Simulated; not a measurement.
# IrBi2Cl6, r2SCAN: a self-consistent calculation at fixed positions

Program: an electronic-structure code (development build), plane waves with its own PAW datasets. The cell is a known structure type with other elements put in, then strained and with its atoms displaced. It was generated, and needn't be a real material.

## Input

Lengths are in Å, energies in eV and positions fractional. Keys for the starting density, mixing and convergence are left out.

```yaml
crystal:
  lattice:
    - [0.023953, 4.970744, 4.983532]
    - [4.97836, 0.020256, 4.987229]
    - [4.994413, 4.990494, 0.004204]
  atoms:
    - { symbol: Ir, position: [0.999575, 0.987624, 0.99754] }
    - { symbol: Bi, position: [0.25488, 0.243913, 0.255151] }
    - { symbol: Bi, position: [0.739716, 0.745567, 0.762653] }
    - { symbol: Cl, position: [0.771111, 0.235842, 0.223682] }
    - { symbol: Cl, position: [0.248928, 0.77431, 0.21241] }
    - { symbol: Cl, position: [0.230527, 0.764447, 0.77644] }
    - { symbol: Cl, position: [0.779654, 0.235744, 0.76228] }
    - { symbol: Cl, position: [0.23019, 0.235757, 0.762527] }
    - { symbol: Cl, position: [0.771088, 0.773781, 0.223936] }
kpoints:
  mp_grid: { grid: [3, 3, 3], shift: [0.5, 0.5, 0.0] }
magnetization:
  spin_polarized: false
scf:
  occupations: { method: fermi_dirac }
  lower_state_search: "off"
hamiltonian:
  pseudopotentials: { kind: paw }
  xc: r2scan
basis:
  ecutwfc: 500
```

## Result

- Free energy: -43275.4061 eV per cell, -4808.3785 eV per atom (its zero depends on the PAW datasets)
- Energy extrapolated to zero smearing: -43275.3206 eV per cell
- Valence electrons: 89
- k-points at the start of the run: 14
- Spin: not polarised

Electrons near each atom are the smooth valence density's integral over a sphere (radii in Å: Ir 1.40, Bi 1.40, Cl 1.28). The spheres may overlap, only waves up to 11 Å⁻¹ are summed, and the values aren't ionic charges.

| Atom | Electrons |
|---|---|
| Ir 1 | 16.38 |
| Bi 2 | 12.46 |
| Bi 3 | 12.46 |
| Cl 4 | 6.20 |
| Cl 5 | 6.23 |
| Cl 6 | 6.30 |
| Cl 7 | 6.26 |
| Cl 8 | 6.20 |
| Cl 9 | 6.31 |

Long-wave Fourier components of the smooth valence density, as its integral over the cell times exp(-iG·r), in electrons:

| h k l | d, Å | Re | Im |
|---|---|---|---|
| 1 1 1 | 5.764 | 19.3 | 1.29 |
| 0 0 1 | 5.758 | 20.1 | 0.40 |
| 0 1 0 | 5.733 | 18.3 | 1.00 |
| 1 0 0 | 5.728 | 17.3 | -0.10 |
| 1 1 0 | 4.983 | 2.13 | -1.03 |
| 0 1 1 | 4.974 | 2.18 | 2.47 |
| 1 0 1 | 4.970 | 2.26 | 1.60 |
| 1 1 2 | 3.530 | 21.5 | 0.33 |
| 1 2 1 | 3.523 | 21.1 | 2.10 |
| 2 1 1 | 3.519 | 21.3 | 2.28 |
| 0 1 -1 | 3.519 | 21.3 | 3.81 |
| 1 0 -1 | 3.518 | 21.2 | 0.19 |
| 1 -1 0 | 3.502 | 21.1 | -0.41 |
| 1 2 2 | 3.008 | 9.29 | 1.87 |

This state isn't known to be the ground state.
